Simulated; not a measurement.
# N, PBE: a self-consistent calculation at fixed positions

Program: an electronic-structure code (development build), plane waves with its own PAW datasets. The system is an isolated atom, molecule or cluster in a periodic box.

## Input

Lengths are in Å, energies in eV and positions fractional. Keys for the starting density, mixing and convergence are left out.

```yaml
crystal:
  lattice:
    - [11.362692, 0.0, 0.0]
    - [0.0, 9.128948, 0.0]
    - [0.0, 0.0, 10.917661]
  atoms:
    - { symbol: "N", position: [0.749658, 0.867836, 0.573647] }
kpoints:
  mp_grid: { grid: [1, 1, 1], shift: [0.0, 0.0, 0.0] }
magnetization:
  spin_polarized: false
scf:
  occupations: { method: gaussian, width: 0.0234 }
  lower_state_search: "off"
hamiltonian:
  pseudopotentials: { kind: paw }
  xc: pbe
basis:
  ecutwfc: 420
```

## Result

- Free energy: -375.6493 eV per cell, -375.6493 eV per atom (its zero depends on the PAW datasets)
- Energy extrapolated to zero smearing: -375.6295 eV per cell
- Valence electrons: 5
- k-points at the start of the run: 1
- Spin: not polarised

Electrons near each atom are the smooth valence density's integral over a sphere (radii in Å: N 1.02). The spheres may overlap, only waves up to 11 Å⁻¹ are summed, and the values aren't ionic charges.

| Atom | Electrons |
|---|---|
| N 1 | 3.99 |

Long-wave Fourier components of the smooth valence density, as its integral over the cell times exp(-iG·r), in electrons:

| h k l | d, Å | Re | Im |
|---|---|---|---|
| 1 0 0 | 11.363 | -0.01 | 4.82 |
| 0 0 1 | 10.918 | -4.30 | 2.15 |
| 0 1 0 | 9.129 | 3.19 | 3.49 |
| 1 0 1 | 7.873 | -2.06 | -4.15 |
| 1 0 -1 | 7.873 | 2.08 | -4.14 |
| 1 1 0 | 7.117 | -3.37 | 3.07 |
| 1 -1 0 | 7.117 | 3.36 | 3.08 |
| 0 1 1 | 7.003 | -4.24 | -1.63 |
| 0 1 -1 | 7.003 | -1.25 | -4.37 |
| 1 1 1 | 5.962 | 1.59 | -4.09 |
| 1 1 -1 | 5.962 | 4.22 | -1.19 |
| 1 -1 1 | 5.962 | -4.22 | -1.21 |
| 1 -1 -1 | 5.962 | -1.57 | -4.10 |
| 2 0 0 | 5.681 | -4.34 | -0.02 |

This state isn't known to be the ground state.
